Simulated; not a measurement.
# Al2Pd4, r2SCAN: a self-consistent calculation at fixed positions

Program: an electronic-structure code (development build), plane waves with its own PAW datasets. The cell is a known structure type with other elements put in, at an estimated volume. It was generated, and needn't be a real material.

## Input

Lengths are in Å, energies in eV and positions fractional. Keys for the starting density, mixing and convergence are left out.

```yaml
crystal:
  lattice:
    - [4.610881, 0.0, 0.0]
    - [0.0, 4.610881, 0.0]
    - [0.0, 0.0, 4.610881]
  atoms:
    - { symbol: Al, position: [0.0, 0.0, 0.0] }
    - { symbol: Al, position: [0.5, 0.5, 0.5] }
    - { symbol: Pd, position: [0.25, 0.25, 0.25] }
    - { symbol: Pd, position: [0.25, 0.75, 0.75] }
    - { symbol: Pd, position: [0.75, 0.75, 0.25] }
    - { symbol: Pd, position: [0.75, 0.25, 0.75] }
kpoints:
  mp_grid: { grid: [4, 4, 4], shift: [0.5, 0.5, 0.5] }
magnetization:
  spin_polarized: false
scf:
  occupations: { method: fermi_dirac }
  lower_state_search: "off"
hamiltonian:
  pseudopotentials: { kind: paw }
  xc: r2scan
basis:
  ecutwfc: 500
```

## Result

- Free energy: -29015.1750 eV per cell, -4835.8625 eV per atom (its zero depends on the PAW datasets)
- Energy extrapolated to zero smearing: -29015.1196 eV per cell
- Valence electrons: 78
- k-points at the start of the run: 4
- Spin: not polarised

Electrons near each atom are the smooth valence density's integral over a sphere (radii in Å: Al 1.40, Pd 1.40). The spheres may overlap, only waves up to 11 Å⁻¹ are summed, and the values aren't ionic charges.

| Atom | Electrons |
|---|---|
| Al 1 | 5.11 |
| Al 2 | 5.11 |
| Pd 3 | 17.62 |
| Pd 4 | 17.62 |
| Pd 5 | 17.62 |
| Pd 6 | 17.62 |

Long-wave Fourier components of the smooth valence density, as its integral over the cell times exp(-iG·r), in electrons:

| h k l | d, Å | Re | Im |
|---|---|---|---|
| 0 1 1 | 3.260 | 1.43 | 0.00 |
| 0 1 -1 | 3.260 | 1.43 | 0.00 |
| 1 0 1 | 3.260 | 1.43 | 0.00 |
| 1 0 -1 | 3.260 | 1.43 | 0.00 |
| 1 1 0 | 3.260 | 1.43 | 0.00 |
| 1 -1 0 | 3.260 | 1.43 | 0.00 |
| 1 1 1 | 2.662 | 0.00 | 42.1 |
| 1 1 -1 | 2.662 | 0.00 | -42.1 |
| 1 -1 1 | 2.662 | 0.00 | -42.1 |
| 1 -1 -1 | 2.662 | 0.00 | 42.1 |
| 0 0 2 | 2.305 | -36.1 | 0.00 |
| 0 2 0 | 2.305 | -36.1 | 0.00 |
| 2 0 0 | 2.305 | -36.1 | 0.00 |
| 1 2 1 | 1.882 | -0.37 | 0.00 |

This state isn't known to be the ground state.
